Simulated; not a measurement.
# Ru4Al4, PBE: a self-consistent calculation at fixed positions

Program: an electronic-structure code (development build), plane waves with its own PAW datasets. The cell is strained, with displaced atoms. It was generated, and needn't be a real material.

## Input

Lengths are in Å, energies in eV and positions fractional. Keys for the starting density, mixing and convergence are left out.

```yaml
crystal:
  lattice:
    - [6.057797, -0.056467, -0.101651]
    - [-0.056467, 6.0185, -0.066414]
    - [-0.050825, -0.033207, 3.022634]
  atoms:
    - { symbol: Ru, position: [0.257161, 0.266645, 0.497278] }
    - { symbol: Ru, position: [0.303311, 0.72927, 0.512216] }
    - { symbol: Ru, position: [0.756681, 0.262517, 0.468828] }
    - { symbol: Ru, position: [0.735317, 0.76122, 0.498644] }
    - { symbol: Al, position: [0.034174, 0.017051, 0.022805] }
    - { symbol: Al, position: [0.991846, 0.489296, 0.047787] }
    - { symbol: Al, position: [0.431051, 0.986462, 0.997836] }
    - { symbol: Al, position: [0.471606, 0.50507, 0.950927] }
kpoints:
  mp_grid: { grid: [3, 3, 6], shift: [0.0, 0.5, 0.0] }
magnetization:
  spin_polarized: false
scf:
  occupations: { method: gaussian, width: 0.0116 }
  lower_state_search: "off"
hamiltonian:
  pseudopotentials: { kind: paw }
  xc: pbe
basis:
  ecutwfc: 420
```

## Result

- Free energy: -25666.4934 eV per cell, -3208.3117 eV per atom (its zero depends on the PAW datasets)
- Energy extrapolated to zero smearing: -25666.4928 eV per cell
- Valence electrons: 76
- k-points at the start of the run: 28
- Spin: not polarised

Electrons near each atom are the smooth valence density's integral over a sphere (radii in Å: Ru 1.40, Al 1.40). The spheres may overlap, only waves up to 11 Å⁻¹ are summed, and the values aren't ionic charges.

| Atom | Electrons |
|---|---|
| Ru 1 | 15.61 |
| Ru 2 | 15.78 |
| Ru 3 | 15.21 |
| Ru 4 | 15.15 |
| Al 5 | 2.50 |
| Al 6 | 2.59 |
| Al 7 | 3.00 |
| Al 8 | 3.19 |

Long-wave Fourier components of the smooth valence density, as its integral over the cell times exp(-iG·r), in electrons:

| h k l | d, Å | Re | Im |
|---|---|---|---|
| 1 0 0 | 6.054 | -5.81 | -0.85 |
| 0 1 0 | 6.017 | -3.44 | -0.18 |
| 1 -1 0 | 4.309 | 1.18 | 7.60 |
| 1 1 0 | 4.227 | -0.08 | -3.57 |
| 2 0 0 | 3.027 | -34.8 | 6.62 |
| 0 0 1 | 3.021 | -36.7 | -1.46 |
| 0 2 0 | 3.008 | -36.0 | 2.45 |
| 1 0 -1 | 2.740 | 1.43 | 0.15 |
| 2 -1 0 | 2.725 | 4.09 | -3.00 |
| 0 1 -1 | 2.724 | 4.67 | -0.15 |
| 1 -2 0 | 2.715 | 6.56 | -1.52 |
| 2 1 0 | 2.683 | -0.63 | 0.93 |
| 0 1 1 | 2.676 | -0.34 | -0.14 |
| 1 2 0 | 2.674 | 0.68 | -0.35 |

This state isn't known to be the ground state.
